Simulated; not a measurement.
# Ho2B4C4, r2SCAN +U: a self-consistent calculation at fixed positions

Program: an electronic-structure code (development build), plane waves with its own PAW datasets. The cell is strained, with displaced atoms. It was generated, and needn't be a real material.

## Input

Lengths are in Å, energies in eV and positions fractional. Keys for the starting density, mixing and convergence are left out.

```yaml
crystal:
  lattice:
    - [5.276449, 0.09607, -0.065675]
    - [0.09607, 5.370194, -0.040371]
    - [-0.043478, -0.026726, 3.577909]
  atoms:
    - { symbol: Ho, position: [0.99427, 0.00262, 0.982737] }
    - { symbol: Ho, position: [0.500049, 0.496833, 0.002718] }
    - { symbol: B, position: [0.360422, 0.859226, 0.504347] }
    - { symbol: B, position: [0.146056, 0.367586, 0.494151] }
    - { symbol: B, position: [0.639721, 0.138083, 0.501763] }
    - { symbol: B, position: [0.861793, 0.632252, 0.505593] }
    - { symbol: C, position: [0.156923, 0.666177, 0.502364] }
    - { symbol: C, position: [0.342488, 0.159146, 0.490622] }
    - { symbol: C, position: [0.833563, 0.333058, 0.500633] }
    - { symbol: C, position: [0.659726, 0.834549, 0.496966] }
kpoints:
  mp_grid: { grid: [4, 4, 5], shift: [0.5, 0.5, 0.0] }
magnetization:
  spin_polarized: false
scf:
  occupations: { method: fermi_dirac, width: 0.0188 }
hamiltonian:
  pseudopotentials: { kind: paw }
  xc: r2scan
  hubbard:
    projectors: all-electron-ortho-atomic
    sites: [{ species: Ho, l: f, u_eff: 4.44 }]
basis:
  ecutwfc: 500
```

## Result

- Free energy: -24291.0761 eV per cell, -2429.1076 eV per atom (its zero depends on the PAW datasets)
- Energy extrapolated to zero smearing: -24291.0694 eV per cell
- Valence electrons: 70
- k-points at the start of the run: 40
- Spin: not polarised

Electrons near each atom are the smooth valence density's integral over a sphere (radii in Å: Ho 1.40, B 1.15, C 1.06). The spheres may overlap, only waves up to 11 Å⁻¹ are summed, and the values aren't ionic charges.

| Atom | Electrons |
|---|---|
| Ho 1 | 18.97 |
| Ho 2 | 18.98 |
| B 3 | 3.85 |
| B 4 | 3.78 |
| B 5 | 3.93 |
| B 6 | 3.90 |
| C 7 | 4.38 |
| C 8 | 4.39 |
| C 9 | 4.34 |
| C 10 | 4.37 |

Eigenvalues of the Hubbard occupation matrices (for one spin):

- Ho 1 4f: 0.02 0.19 1.00 1.00 1.00 1.00 1.00
- Ho 2 4f: 0.02 0.19 1.00 1.00 1.00 1.00 1.00

Long-wave Fourier components of the smooth valence density, as its integral over the cell times exp(-iG·r), in electrons:

| h k l | d, Å | Re | Im |
|---|---|---|---|
| 0 1 0 | 5.367 | 0.02 | -0.56 |
| 1 0 0 | 5.273 | -0.20 | 0.71 |
| 1 1 0 | 3.830 | 25.1 | 0.72 |
| 1 -1 0 | 3.696 | 24.3 | 0.28 |
| 0 0 1 | 3.577 | 11.8 | 1.28 |
| 0 1 -1 | 2.996 | 0.06 | -2.17 |
| 1 0 -1 | 2.994 | 0.21 | -1.39 |
| 0 1 1 | 2.957 | -0.29 | 1.05 |
| 1 0 1 | 2.927 | -0.12 | 2.18 |
| 0 2 0 | 2.684 | 19.9 | -0.03 |
| 1 1 -1 | 2.651 | 28.7 | -0.92 |
| 2 0 0 | 2.636 | 19.8 | 0.80 |
| 1 -1 -1 | 2.579 | 28.2 | -0.41 |
| 1 1 1 | 2.579 | 27.8 | 1.68 |

This state isn't known to be the ground state.
